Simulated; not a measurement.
# Cu4Cl4O2, PBE +U: a self-consistent calculation at fixed positions

Program: an electronic-structure code (development build), plane waves with its own PAW datasets. The cell matches entry 9004694 of the Crystallography Open Database, at 1.013 times its volume per atom.

## Input

Lengths are in Å, energies in eV and positions fractional. Keys for the starting density, mixing and convergence are left out.

```yaml
crystal:
  lattice:
    - [0.0, 4.818647, 4.87041397]
    - [3.75026897, 0.0, 4.87041397]
    - [3.75026897, 4.818647, 0.0]
  atoms:
    - { symbol: Cu, position: [0.5, 0.5, 0.5] }
    - { symbol: Cu, position: [0.5, 0.5, 0.0] }
    - { symbol: Cu, position: [0.0, 0.5, 0.5] }
    - { symbol: Cu, position: [0.5, 0.0, 0.5] }
    - { symbol: Cl, position: [0.32431, 0.32431, 0.92569] }
    - { symbol: Cl, position: [0.92569, 0.92569, 0.32431] }
    - { symbol: Cl, position: [0.67569, 0.67569, 0.07431] }
    - { symbol: Cl, position: [0.07431, 0.07431, 0.67569] }
    - { symbol: O, position: [0.625, 0.625, 0.625] }
    - { symbol: O, position: [0.375, 0.375, 0.375] }
kpoints:
  mp_grid: { grid: [4, 4, 4], shift: [0.0, 0.5, 0.5] }
magnetization:
  spin_polarized: true
scf:
  occupations: { method: cold, width: 0.1258 }
hamiltonian:
  pseudopotentials: { kind: paw }
  xc: pbe
  hubbard:
    projectors: all-electron-ortho-atomic
    sites: [{ species: Cu, l: d, u_eff: 6.92 }]
basis:
  ecutwfc: 420
```

## Result

- Free energy: -31949.4118 eV per cell, -3194.9412 eV per atom (its zero depends on the PAW datasets)
- Energy extrapolated to zero smearing: -31949.4118 eV per cell
- Valence electrons: 116
- k-points at the start of the run: 32 (the crystal's symmetry wasn't imposed)
- Spin: collinear
- Total spin moment of the cell: about 0.0 μB

Electrons near each atom are the smooth valence density's integral over a sphere (radii in Å: Cu 1.40, Cl 1.28, O 0.95). The spheres may overlap, only waves up to 11 Å⁻¹ are summed, and the values aren't ionic charges. The spin moments are the program's own, from other spheres that don't overlap.

| Atom | Electrons | Spin moment, μB |
|---|---|---|
| Cu 1 | 18.72 | 0.55 |
| Cu 2 | 18.72 | 0.55 |
| Cu 3 | 18.72 | -0.55 |
| Cu 4 | 18.72 | -0.55 |
| Cl 5 | 6.23 | 0.15 |
| Cl 6 | 6.23 | -0.15 |
| Cl 7 | 6.23 | 0.15 |
| Cl 8 | 6.23 | -0.15 |
| O 9 | 5.66 | 0.00 |
| O 10 | 5.66 | 0.00 |

Long-wave Fourier components of the smooth valence density, as the integral over the cell of the density times exp(-iG·r), in electrons:

| h k l | d, Å | Re | Im |
|---|---|---|---|
| 0 0 1 | 5.058 | -36.7 | 0.00 |
| 0 1 0 | 5.058 | -36.7 | 0.00 |
| 1 0 0 | 5.058 | -36.7 | 0.00 |
| 1 1 1 | 5.058 | 36.7 | 0.00 |
| 0 1 -1 | 3.425 | -3.75 | 0.00 |
| 2 1 1 | 3.425 | 3.75 | 0.00 |
| 1 0 -1 | 2.971 | -2.28 | 0.00 |
| 1 2 1 | 2.971 | 2.28 | 0.00 |
| 1 1 2 | 2.960 | -22.5 | 0.00 |
| 1 -1 0 | 2.960 | 22.5 | 0.00 |
| 1 1 -1 | 2.847 | 14.7 | 0.00 |
| 1 2 0 | 2.847 | -14.7 | 0.00 |
| 2 1 0 | 2.847 | -14.7 | 0.00 |
| 2 2 1 | 2.847 | -14.7 | 0.00 |

This state isn't known to be the ground state.
